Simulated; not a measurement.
# LuO6, B3LYP5: a self-consistent calculation at fixed positions

Program: an electronic-structure code (development build), plane waves with its own PAW datasets. The system is an isolated atom, molecule or cluster in a periodic box.

## Input

Lengths are in Å, energies in eV and positions fractional. Keys for the starting density, mixing and convergence are left out.

```yaml
crystal:
  lattice:
    - [13.838387, 0.0, 0.0]
    - [0.0, 14.224818, 0.0]
    - [0.0, 0.0, 13.67184]
  atoms:
    - { symbol: Lu, position: [0.492920387, 0.504305236, 0.499738842] }
    - { symbol: O, position: [0.567917278, 0.643107807, 0.441740813] }
    - { symbol: O, position: [0.575894655, 0.41421769, 0.371327207] }
    - { symbol: O, position: [0.414107168, 0.356892193, 0.557568101] }
    - { symbol: O, position: [0.418721393, 0.583307961, 0.628672793] }
    - { symbol: O, position: [0.366858235, 0.531714209, 0.387434425] }
    - { symbol: O, position: [0.633141765, 0.478618168, 0.604385681] }
kpoints:
  mp_grid: { grid: [1, 1, 1], shift: [0, 0, 0] }
magnetization:
  spin_polarized: true
scf:
  occupations: { method: gaussian, width: 0.1093 }
hamiltonian:
  pseudopotentials: { kind: paw }
  xc: b3lyp5
basis:
  ecutwfc: 420
```

## Result

- Free energy: -18127.7201 eV per cell, -2589.6743 eV per atom (its zero depends on the PAW datasets)
- Valence electrons: 61
- k-points at the start of the run: 1
- Spin: collinear
- Total spin moment of the cell: about 9.0 μB

Electrons near each atom are the smooth valence density's integral over a sphere (radii in Å: Lu 1.40, O 0.95). The spheres may overlap, only waves up to 11 Å⁻¹ are summed, and the values aren't ionic charges. The spin moments are the program's own, from other spheres that don't overlap.

| Atom | Electrons | Spin moment, μB |
|---|---|---|
| Lu 1 | 22.68 | -0.06 |
| O 2 | 5.18 | 1.41 |
| O 3 | 5.17 | 1.46 |
| O 4 | 5.15 | 1.52 |
| O 5 | 5.22 | 1.32 |
| O 6 | 5.20 | 1.38 |
| O 7 | 5.17 | 1.44 |

Long-wave Fourier components of the smooth valence density, as its integral over the cell times exp(-iG·r), in electrons:

| h k l | d, Å | Re | Im |
|---|---|---|---|
| 0 1 0 | 14.225 | -53.5 | 1.00 |
| 1 0 0 | 13.838 | -53.0 | -1.85 |
| 0 0 1 | 13.672 | -52.6 | -0.30 |
| 1 1 0 | 9.919 | 46.6 | 0.47 |
| 1 -1 0 | 9.919 | 46.4 | 2.62 |
| 0 1 1 | 9.857 | 46.4 | -0.67 |
| 0 1 -1 | 9.857 | 46.0 | -1.05 |
| 1 0 1 | 9.726 | 46.8 | 1.95 |
| 1 0 -1 | 9.726 | 45.8 | 1.15 |
| 1 1 1 | 8.029 | -39.1 | -0.91 |
| 1 1 -1 | 8.029 | -40.7 | 0.28 |
| 1 -1 1 | 8.029 | -41.0 | -2.18 |
| 1 -1 -1 | 8.029 | -42.3 | -2.33 |
| 0 2 0 | 7.112 | 36.2 | -1.88 |

This state isn't known to be the ground state.
